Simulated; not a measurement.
# BeAu, r2SCAN: a self-consistent calculation at fixed positions

Program: an electronic-structure code (development build), plane waves with its own PAW datasets. The cell is a known structure type with other elements put in, at an estimated volume. It was generated, and needn't be a real material.

## Input

Lengths are in Å, energies in eV and positions fractional. Keys for the starting density, mixing and convergence are left out.

```yaml
crystal:
  lattice:
    - [2.967685, 0.0, 0.0]
    - [0.0, 2.967685, 0.0]
    - [0.0, 0.0, 2.967685]
  atoms:
    - { symbol: Be, position: [0.0, 0.0, 0.0] }
    - { symbol: Au, position: [0.5, 0.5, 0.5] }
kpoints:
  mp_grid: { grid: [6, 6, 6], shift: [0.0, 0.0, 0.0] }
magnetization:
  spin_polarized: false
scf:
  occupations: { method: tetrahedron }
  lower_state_search: "off"
hamiltonian:
  pseudopotentials: { kind: paw }
  xc: r2scan
basis:
  ecutwfc: 500
```

## Result

- Free energy: -13257.0411 eV per cell, -6628.5206 eV per atom (its zero depends on the PAW datasets)
- Valence electrons: 21
- k-points at the start of the run: 20
- Spin: not polarised

Electrons near each atom are the smooth valence density's integral over a sphere (radii in Å: Be 1.31, Au 1.40). The spheres may overlap, only waves up to 11 Å⁻¹ are summed, and the values aren't ionic charges.

| Atom | Electrons |
|---|---|
| Be 1 | 1.85 |
| Au 2 | 18.03 |

Long-wave Fourier components of the smooth valence density, as the integral over the cell of the density times exp(-iG·r), in electrons:

| h k l | d, Å | Re | Im |
|---|---|---|---|
| 0 0 1 | 2.968 | -11.1 | 0.00 |
| 0 1 0 | 2.968 | -11.1 | 0.00 |
| 1 0 0 | 2.968 | -11.1 | 0.00 |
| 0 1 1 | 2.099 | 7.62 | 0.00 |
| 0 1 -1 | 2.099 | 7.62 | 0.00 |
| 1 0 1 | 2.099 | 7.62 | 0.00 |
| 1 0 -1 | 2.099 | 7.62 | 0.00 |
| 1 1 0 | 2.099 | 7.62 | 0.00 |
| 1 -1 0 | 2.099 | 7.62 | 0.00 |
| 1 1 1 | 1.713 | -5.29 | 0.00 |
| 1 1 -1 | 1.713 | -5.29 | 0.00 |
| 1 -1 1 | 1.713 | -5.29 | 0.00 |
| 1 -1 -1 | 1.713 | -5.29 | 0.00 |
| 0 0 2 | 1.484 | 3.61 | 0.00 |

This state isn't known to be the ground state.
